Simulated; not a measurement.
# O8Cd4Sn2, PBE: a self-consistent calculation at fixed positions

Program: an electronic-structure code (development build), plane waves with its own PAW datasets. The cell is a slab in vacuum. It was generated, and needn't be a real material.

## Input

Lengths are in Å, energies in eV and positions fractional. Keys for the starting density, mixing and convergence are left out.

```yaml
crystal:
  lattice:
    - [11.765027, 0.0, 0.0]
    - [-0.005293, 5.628423, 0.0]
    - [0.0, 0.0, 18.1434762]
  atoms:
    - { symbol: O, position: [0.17901, 0.356604, 0.55295505] }
    - { symbol: O, position: [0.585581, 0.620753, 0.51986397] }
    - { symbol: O, position: [0.093996, 0.866778, 0.51975718] }
    - { symbol: O, position: [0.674155, 0.13719, 0.56085216] }
    - { symbol: Cd, position: [0.252455, 0.057362, 0.48458547] }
    - { symbol: Cd, position: [0.666578, 0.926305, 0.44389984] }
    - { symbol: Cd, position: [0.156137, 0.564389, 0.43914785] }
    - { symbol: Cd, position: [0.762245, 0.421421, 0.4804708] }
    - { symbol: Sn, position: [0.969028, 0.992941, 0.46207642] }
    - { symbol: Sn, position: [0.453426, 0.465263, 0.46372906] }
    - { symbol: O, position: [0.931923, 0.180205, 0.55427801] }
    - { symbol: O, position: [0.865599, 0.778055, 0.52400999] }
    - { symbol: O, position: [0.337516, 0.719707, 0.5296934] }
    - { symbol: O, position: [0.413241, 0.262043, 0.55939613] }
kpoints:
  mp_grid: { grid: [2, 3, 1], shift: [0.0, 0.0, 0.0] }
magnetization:
  spin_polarized: false
scf:
  occupations: { method: fermi_dirac }
hamiltonian:
  pseudopotentials: { kind: paw }
  xc: pbe
basis:
  ecutwfc: 420
```

## Result

- Free energy: -49581.3331 eV per cell, -3541.5238 eV per atom (its zero depends on the PAW datasets)
- Energy extrapolated to zero smearing: -49581.0288 eV per cell
- Valence electrons: 156
- k-points at the start of the run: 4
- Spin: not polarised

Electrons near each atom are the smooth valence density's integral over a sphere (radii in Å: O 0.95, Cd 1.40, Sn 1.40). The spheres may overlap, only waves up to 11 Å⁻¹ are summed, and the values aren't ionic charges.

| Atom | Electrons |
|---|---|
| O 1 | 5.24 |
| O 2 | 5.44 |
| O 3 | 5.54 |
| O 4 | 5.21 |
| Cd 5 | 18.62 |
| Cd 6 | 18.49 |
| Cd 7 | 18.51 |
| Cd 8 | 18.47 |
| Sn 9 | 12.62 |
| Sn 10 | 12.24 |
| O 11 | 5.34 |
| O 12 | 5.40 |
| O 13 | 5.32 |
| O 14 | 5.30 |

Long-wave Fourier components of the smooth valence density, as its integral over the cell times exp(-iG·r), in electrons:

| h k l | d, Å | Re | Im |
|---|---|---|---|
| 0 0 1 | 18.143 | -149 | -12.4 |
| 1 0 0 | 11.765 | 3.41 | -2.24 |
| 1 0 1 | 9.871 | -2.85 | 0.83 |
| 1 0 -1 | 9.871 | -3.64 | 3.33 |
| 0 0 2 | 9.072 | 128 | 22.4 |
| 1 0 2 | 7.184 | 1.87 | 0.43 |
| 1 0 -2 | 7.184 | 3.73 | -3.78 |
| 0 0 3 | 6.048 | -98.6 | -28.8 |
| 2 0 0 | 5.883 | -28.7 | -16.6 |
| 0 1 0 | 5.628 | 2.54 | -1.93 |
| 2 0 1 | 5.596 | 19.0 | 19.2 |
| 2 0 -1 | 5.596 | 36.7 | 10.4 |
| 1 0 3 | 5.379 | -0.52 | -1.18 |
| 1 0 -3 | 5.379 | -3.84 | 3.47 |

This state isn't known to be the ground state.
